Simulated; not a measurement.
# Pt4U2, r2SCAN: a self-consistent calculation at fixed positions

Program: an electronic-structure code (development build), plane waves with its own PAW datasets. The cell matches entry 2310212 of the Crystallography Open Database, at 1.008 times its volume per atom.

## Input

Lengths are in Å, energies in eV and positions fractional. Keys for the starting density, mixing and convergence are left out.

```yaml
crystal:
  lattice:
    - [-5.61566936, 0.0, 0.0]
    - [0.0, -4.8535428, 2.06576409]
    - [0.0, 4.8535428, 2.06576409]
  atoms:
    - { symbol: Pt, position: [0.75, 0.62, 0.38], spin: 0.0 }
    - { symbol: Pt, position: [0.25, 0.38, 0.62], spin: 0.0 }
    - { symbol: Pt, position: [0.0, 0.0, 0.0], spin: 0.0 }
    - { symbol: Pt, position: [0.5, 0.0, 0.0], spin: 0.0 }
    - { symbol: U, position: [0.75, 0.33, 0.67], spin: 2.0 }
    - { symbol: U, position: [0.25, 0.67, 0.33], spin: -2.0 }
kpoints:
  mp_grid: { grid: [3, 5, 5], shift: [0.5, 0.5, 0.5] }
magnetization:
  spin_polarized: true
scf:
  occupations: { method: fermi_dirac }
hamiltonian:
  pseudopotentials: { kind: paw }
  xc: r2scan
basis:
  ecutwfc: 500
```

## Result

- Free energy: -78350.5983 eV per cell, -13058.4330 eV per atom (its zero depends on the PAW datasets)
- Energy extrapolated to zero smearing: -78350.5018 eV per cell
- Valence electrons: 100
- k-points at the start of the run: 38 (the crystal's symmetry wasn't imposed)
- Spin: collinear
- Total spin moment of the cell: about 0.0 μB

Electrons near each atom are the smooth valence density's integral over a sphere (radii in Å: Pt 1.40, U 1.40). The spheres may overlap, only waves up to 11 Å⁻¹ are summed, and the values aren't ionic charges. The spin moments are the program's own, from other spheres that don't overlap.

| Atom | Electrons | Spin moment, μB |
|---|---|---|
| Pt 1 | 17.34 | -0.03 |
| Pt 2 | 17.34 | 0.03 |
| Pt 3 | 17.19 | -0.01 |
| Pt 4 | 17.19 | 0.01 |
| U 5 | 10.99 | 1.85 |
| U 6 | 10.99 | -1.85 |

Long-wave Fourier components of the smooth valence density, as the integral over the cell of the density times exp(-iG·r), in electrons:

| h k l | d, Å | Re | Im |
|---|---|---|---|
| 0 1 -1 | 4.854 | 21.0 | 0.00 |
| 0 0 1 | 3.801 | -0.20 | 0.00 |
| 0 1 0 | 3.801 | -0.20 | 0.00 |
| 1 1 -1 | 3.672 | 13.2 | 0.00 |
| 1 -1 1 | 3.672 | -13.2 | 0.00 |
| 1 0 1 | 3.148 | 5.27 | 0.00 |
| 1 0 -1 | 3.148 | -5.27 | 0.00 |
| 1 1 0 | 3.148 | -5.27 | 0.00 |
| 1 -1 0 | 3.148 | 5.27 | 0.00 |
| 2 0 0 | 2.808 | -9.66 | 0.01 |
| 0 1 -2 | 2.547 | 37.9 | 0.00 |
| 0 2 -1 | 2.547 | 37.9 | 0.00 |
| 2 1 -1 | 2.430 | 20.0 | 0.00 |
| 2 -1 1 | 2.430 | 20.0 | 0.00 |

This state isn't known to be the ground state. An open f shell has many self-consistent states, and a run often ends in a higher one.
